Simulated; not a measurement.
# Mo2Rh6, r2SCAN: a self-consistent calculation at fixed positions

Program: an electronic-structure code (development build), plane waves with its own PAW datasets. The cell is a known structure type with other elements put in, then strained and with its atoms displaced. It was generated, and needn't be a real material.

## Input

Lengths are in Å, energies in eV and positions fractional. Keys for the starting density, mixing and convergence are left out.

```yaml
crystal:
  lattice:
    - [5.50473, 0.016417, 0.007594]
    - [-2.738147, 4.910469, 0.055279]
    - [0.006094, 0.054744, 4.273563]
  atoms:
    - { symbol: Mo, position: [0.294802, 0.613695, 0.256607] }
    - { symbol: Mo, position: [0.714722, 0.391967, 0.727514] }
    - { symbol: Rh, position: [0.852701, 0.6901, 0.214726] }
    - { symbol: Rh, position: [0.205775, 0.857855, 0.732658] }
    - { symbol: Rh, position: [0.334386, 0.186006, 0.24094] }
    - { symbol: Rh, position: [0.177016, 0.348947, 0.724868] }
    - { symbol: Rh, position: [0.756511, 0.138899, 0.212777] }
    - { symbol: Rh, position: [0.631051, 0.822601, 0.717936] }
kpoints:
  mp_grid: { grid: [4, 4, 4], shift: [0.5, 0.5, 0.0] }
magnetization:
  spin_polarized: false
scf:
  occupations: { method: gaussian, width: 0.0152 }
  lower_state_search: "off"
hamiltonian:
  pseudopotentials: { kind: paw }
  xc: r2scan
basis:
  ecutwfc: 500
```

## Result

- Free energy: -48426.9290 eV per cell, -6053.3661 eV per atom (its zero depends on the PAW datasets)
- Energy extrapolated to zero smearing: -48426.9284 eV per cell
- Valence electrons: 130
- k-points at the start of the run: 32
- Spin: not polarised

Electrons near each atom are the smooth valence density's integral over a sphere (radii in Å: Mo 1.40, Rh 1.40). The spheres may overlap, only waves up to 11 Å⁻¹ are summed, and the values aren't ionic charges.

| Atom | Electrons |
|---|---|
| Mo 1 | 12.87 |
| Mo 2 | 12.70 |
| Rh 3 | 16.47 |
| Rh 4 | 16.52 |
| Rh 5 | 16.55 |
| Rh 6 | 16.61 |
| Rh 7 | 16.49 |
| Rh 8 | 16.56 |

Long-wave Fourier components of the smooth valence density, as the integral over the cell of the density times exp(-iG·r), in electrons:

| h k l | d, Å | Re | Im |
|---|---|---|---|
| 0 1 0 | 4.918 | -0.53 | 1.83 |
| 1 0 0 | 4.815 | -2.96 | -2.49 |
| 1 -1 0 | 4.792 | -0.46 | 0.35 |
| 0 0 1 | 4.273 | -1.30 | 0.09 |
| 0 1 1 | 3.266 | -6.37 | -3.52 |
| 1 0 1 | 3.219 | 9.03 | 4.03 |
| 1 -1 -1 | 3.204 | 6.82 | -1.10 |
| 0 1 -1 | 3.186 | 9.19 | 0.78 |
| 1 -1 1 | 3.174 | -7.90 | -4.55 |
| 1 0 -1 | 3.173 | -4.95 | 4.74 |
| 1 1 0 | 2.824 | -10.5 | 4.44 |
| 1 -2 0 | 2.809 | -7.22 | -1.70 |
| 2 -1 0 | 2.752 | -1.99 | -10.4 |
| 0 2 0 | 2.459 | -21.9 | 2.76 |

This state isn't known to be the ground state.
